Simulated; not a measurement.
# B4Er2C4, PBE: a self-consistent calculation at fixed positions

Program: an electronic-structure code (development build), plane waves with its own PAW datasets. The cell is a known structure type with other elements put in, then strained and with its atoms displaced. It was generated, and needn't be a real material.

## Input

Lengths are in Å, energies in eV and positions fractional. Keys for the starting density, mixing and convergence are left out.

```yaml
crystal:
  lattice:
    - [5.187788, 0.023766, -0.013539]
    - [0.023766, 5.142153, 0.004473]
    - [-0.009695, 0.003203, 3.684343]
  atoms:
    - { symbol: B, position: [0.382852, 0.864877, 0.526172] }
    - { symbol: B, position: [0.093954, 0.360327, 0.470722] }
    - { symbol: B, position: [0.655276, 0.127574, 0.51463] }
    - { symbol: B, position: [0.844034, 0.617031, 0.521744] }
    - { symbol: Er, position: [0.017721, 0.029811, 0.998444] }
    - { symbol: Er, position: [0.538693, 0.490537, 0.961798] }
    - { symbol: C, position: [0.134923, 0.706169, 0.489211] }
    - { symbol: C, position: [0.310243, 0.180033, 0.466681] }
    - { symbol: C, position: [0.852225, 0.356776, 0.458988] }
    - { symbol: C, position: [0.647949, 0.802823, 0.503296] }
kpoints:
  mp_grid: { grid: [4, 4, 5], shift: [0.0, 0.0, 0.5] }
magnetization:
  spin_polarized: false
scf:
  occupations: { method: fermi_dirac }
  lower_state_search: "off"
hamiltonian:
  pseudopotentials: { kind: paw }
  xc: pbe
basis:
  ecutwfc: 420
```

## Result

- Free energy: -25797.9419 eV per cell, -2579.7942 eV per atom (its zero depends on the PAW datasets)
- Energy extrapolated to zero smearing: -25797.4480 eV per cell
- Valence electrons: 72
- k-points at the start of the run: 42
- Spin: not polarised

Electrons near each atom are the smooth valence density's integral over a sphere (radii in Å: B 1.15, Er 1.40, C 1.06). The spheres may overlap, only waves up to 11 Å⁻¹ are summed, and the values aren't ionic charges.

| Atom | Electrons |
|---|---|
| B 1 | 4.07 |
| B 2 | 4.58 |
| B 3 | 3.42 |
| B 4 | 4.72 |
| Er 5 | 20.23 |
| Er 6 | 20.22 |
| C 7 | 4.16 |
| C 8 | 4.23 |
| C 9 | 5.00 |
| C 10 | 4.63 |

Long-wave Fourier components of the smooth valence density, as its integral over the cell times exp(-iG·r), in electrons:

| h k l | d, Å | Re | Im |
|---|---|---|---|
| 1 0 0 | 5.188 | 1.66 | 3.14 |
| 0 1 0 | 5.142 | -0.85 | -3.99 |
| 0 0 1 | 3.684 | 13.7 | 2.96 |
| 1 1 0 | 3.669 | 25.4 | -10.3 |
| 1 -1 0 | 3.635 | 26.5 | -4.16 |
| 1 0 -1 | 3.011 | 1.07 | 5.26 |
| 0 1 1 | 2.997 | -0.37 | -6.96 |
| 1 0 1 | 2.996 | -1.40 | -2.63 |
| 0 1 -1 | 2.992 | 1.72 | -1.31 |
| 1 1 -1 | 2.603 | 29.2 | -7.91 |
| 1 1 1 | 2.596 | 29.6 | -0.96 |
| 1 -1 -1 | 2.594 | 27.8 | -5.74 |
| 2 0 0 | 2.594 | 21.0 | -9.59 |
| 1 -1 1 | 2.581 | 29.3 | 0.83 |

This state isn't known to be the ground state.
